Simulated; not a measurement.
# TiS2Gd, r2SCAN: a self-consistent calculation at fixed positions

Program: an electronic-structure code (development build), plane waves with its own PAW datasets. The cell is a known structure type with other elements put in, at an estimated volume. It was generated, and needn't be a real material.

## Input

Lengths are in Å, energies in eV and positions fractional. Keys for the starting density, mixing and convergence are left out.

```yaml
crystal:
  lattice:
    - [1.864829, 3.229977, 0.0]
    - [-1.864829, 3.229977, 0.0]
    - [0.0, 0.0, 6.672087]
  atoms:
    - { symbol: Ti, position: [0.0, 0.0, 0.0] }
    - { symbol: S, position: [0.33333, 0.33334, 0.238] }
    - { symbol: S, position: [0.66667, 0.66666, 0.762] }
    - { symbol: Gd, position: [0.0, 0.0, 0.5] }
kpoints:
  mp_grid: { grid: [6, 6, 3], shift: [0.0, 0.0, 0.5] }
magnetization:
  spin_polarized: false
scf:
  occupations: { method: cold, width: 0.2722 }
  lower_state_search: standard
hamiltonian:
  pseudopotentials: { kind: paw }
  xc: r2scan
basis:
  ecutwfc: 500
```

## Result

- Free energy: -13661.1959 eV per cell, -3415.2990 eV per atom (its zero depends on the PAW datasets)
- Energy extrapolated to zero smearing: -13661.2628 eV per cell
- Valence electrons: 42
- k-points at the start of the run: 17
- Spin: not polarised

Electrons near each atom are the smooth valence density's integral over a sphere (radii in Å: Ti 1.40, S 1.32, Gd 1.40). The spheres may overlap, only waves up to 11 Å⁻¹ are summed, and the values aren't ionic charges.

| Atom | Electrons |
|---|---|
| Ti 1 | 10.62 |
| S 2 | 5.48 |
| S 3 | 5.48 |
| Gd 4 | 16.00 |

Long-wave Fourier components of the smooth valence density, as its integral over the cell times exp(-iG·r), in electrons:

| h k l | d, Å | Re | Im |
|---|---|---|---|
| 0 0 1 | 6.672 | -4.42 | 0.00 |
| 0 0 2 | 3.336 | 13.0 | 0.00 |
| 0 1 0 | 3.230 | 16.0 | 0.00 |
| 1 0 0 | 3.230 | 16.0 | 0.00 |
| 1 1 0 | 3.230 | 16.0 | 0.00 |
| 0 1 1 | 2.907 | -7.77 | 0.00 |
| 0 1 -1 | 2.907 | 0.92 | 0.00 |
| 1 0 1 | 2.907 | -7.77 | 0.00 |
| 1 0 -1 | 2.907 | 0.92 | 0.00 |
| 1 1 1 | 2.907 | 0.92 | 0.00 |
| 1 1 -1 | 2.907 | -7.77 | 0.00 |
| 0 1 2 | 2.321 | 15.0 | 0.00 |
| 0 1 -2 | 2.321 | 15.6 | 0.00 |
| 1 0 2 | 2.321 | 15.0 | 0.00 |

This state isn't known to be the ground state.
